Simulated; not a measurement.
# Ge2BaAl2, r2SCAN: a self-consistent calculation at fixed positions

Program: an electronic-structure code (development build), plane waves with its own PAW datasets. The cell is strained, with displaced atoms. It was generated, and needn't be a real material.

## Input

Lengths are in Å, energies in eV and positions fractional. Keys for the starting density, mixing and convergence are left out.

```yaml
crystal:
  lattice:
    - [-0.126229, 4.057577, -0.04325]
    - [4.096273, -0.126229, -0.003319]
    - [1.990357, 2.03519, -6.759047]
  atoms:
    - { symbol: Ge, position: [0.380118, 0.379961, 0.242843] }
    - { symbol: Ge, position: [0.602014, 0.669971, 0.74861] }
    - { symbol: Ba, position: [0.977266, 0.962369, 0.985859] }
    - { symbol: Al, position: [0.776458, 0.256458, 0.506867] }
    - { symbol: Al, position: [0.247616, 0.747566, 0.49581] }
kpoints:
  mp_grid: { grid: [5, 5, 3], shift: [0.5, 0.5, 0.5] }
magnetization:
  spin_polarized: false
scf:
  occupations: { method: cold, width: 0.1751 }
  lower_state_search: "off"
hamiltonian:
  pseudopotentials: { kind: paw }
  xc: r2scan
basis:
  ecutwfc: 500
```

## Result

- Free energy: -15652.8333 eV per cell, -3130.5667 eV per atom (its zero depends on the PAW datasets)
- Energy extrapolated to zero smearing: -15652.8337 eV per cell
- Valence electrons: 44
- k-points at the start of the run: 38
- Spin: not polarised

Electrons near each atom are the smooth valence density's integral over a sphere (radii in Å: Ge 1.40, Ba 1.40, Al 1.40). The spheres may overlap, only waves up to 11 Å⁻¹ are summed, and the values aren't ionic charges.

| Atom | Electrons |
|---|---|
| Ge 1 | 13.06 |
| Ge 2 | 13.16 |
| Ba 3 | 7.42 |
| Al 4 | 2.10 |
| Al 5 | 2.11 |

Long-wave Fourier components of the smooth valence density, as the integral over the cell of the density times exp(-iG·r), in electrons:

| h k l | d, Å | Re | Im |
|---|---|---|---|
| 0 0 1 | 6.735 | 3.86 | 0.73 |
| 0 1 1 | 3.917 | -12.8 | 3.96 |
| 0 1 0 | 3.911 | -8.65 | 3.36 |
| 1 0 1 | 3.902 | -9.93 | -0.03 |
| 1 0 0 | 3.857 | -11.8 | -0.25 |
| 0 0 2 | 3.367 | -15.3 | -0.39 |
| 1 0 2 | 3.040 | 18.0 | 2.66 |
| 0 1 2 | 3.028 | 14.5 | 0.20 |
| 0 1 -1 | 3.020 | 18.4 | -2.27 |
| 1 0 -1 | 2.977 | 15.4 | 0.57 |
| 1 -1 0 | 2.972 | 20.9 | 3.79 |
| 1 1 1 | 2.793 | 20.5 | -0.02 |
| 1 -1 1 | 2.733 | -0.06 | -0.90 |
| 1 -1 -1 | 2.705 | 7.43 | 0.24 |

This state isn't known to be the ground state.
